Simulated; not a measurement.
# Se4Li2V2, a composed functional: a self-consistent calculation at fixed positions

Program: an electronic-structure code (development build), plane waves with its own PAW datasets. The cell is a known structure type with other elements put in, then strained and with its atoms displaced. It was generated, and needn't be a real material.

## Input

Lengths are in Å, energies in eV and positions fractional. Keys for the starting density, mixing and convergence are left out.

```yaml
crystal:
  lattice:
    - [1.622063, 2.784095, -0.017744]
    - [-1.612962, 2.77884, -0.024513]
    - [0.031608, -0.113921, 15.15202]
  atoms:
    - { symbol: Se, position: [0.998929, 0.019118, 0.159124] }
    - { symbol: Se, position: [0.970562, 0.014181, 0.650695] }
    - { symbol: Se, position: [0.025086, 0.994146, 0.346181] }
    - { symbol: Se, position: [0.030751, 0.982061, 0.8473] }
    - { symbol: Li, position: [0.022052, 0.978912, 0.494331] }
    - { symbol: Li, position: [0.997775, 0.002362, 0.00141] }
    - { symbol: V, position: [0.318767, 0.337602, 0.247953] }
    - { symbol: V, position: [0.662346, 0.663196, 0.756261] }
kpoints:
  mp_grid: { grid: [6, 6, 2], shift: [0.5, 0.0, 0.5] }
magnetization:
  spin_polarized: false
scf:
  occupations: { method: fermi_dirac }
  lower_state_search: "off"
hamiltonian:
  pseudopotentials: { kind: paw }
  xc: { exchange: r2scan, correlation: pbe }
basis:
  ecutwfc: 500
```

## Result

- Free energy: -28159.8089 eV per cell, -3519.9761 eV per atom (its zero depends on the PAW datasets)
- Energy extrapolated to zero smearing: -28159.7961 eV per cell
- Valence electrons: 96
- k-points at the start of the run: 36
- Spin: not polarised

Electrons near each atom are the smooth valence density's integral over a sphere (radii in Å: Se 1.40, Li 1.40, V 1.40). The spheres may overlap, only waves up to 11 Å⁻¹ are summed, and the values aren't ionic charges.

| Atom | Electrons |
|---|---|
| Se 1 | 15.61 |
| Se 2 | 15.35 |
| Se 3 | 15.50 |
| Se 4 | 15.57 |
| Li 5 | 2.90 |
| Li 6 | 2.80 |
| V 7 | 12.99 |
| V 8 | 12.78 |

Long-wave Fourier components of the smooth valence density, as its integral over the cell times exp(-iG·r), in electrons:

| h k l | d, Å | Re | Im |
|---|---|---|---|
| 0 0 1 | 15.151 | 0.07 | -0.67 |
| 0 0 2 | 7.575 | -40.1 | 1.03 |
| 0 0 3 | 5.050 | -2.08 | 2.19 |
| 0 0 4 | 3.788 | -14.0 | -0.12 |
| 0 0 5 | 3.030 | 4.71 | -1.02 |
| 1 0 0 | 2.800 | 37.4 | -2.36 |
| 0 1 0 | 2.792 | 36.9 | -0.42 |
| 1 1 0 | 2.781 | 37.0 | -2.73 |
| 1 0 -1 | 2.756 | 14.5 | 0.60 |
| 1 0 1 | 2.752 | -15.5 | -2.30 |
| 0 1 -1 | 2.752 | 13.7 | 0.66 |
| 1 1 -1 | 2.743 | -11.9 | -1.55 |
| 0 1 1 | 2.741 | -14.9 | -0.17 |
| 1 1 1 | 2.728 | 10.7 | -0.77 |

This state isn't known to be the ground state.
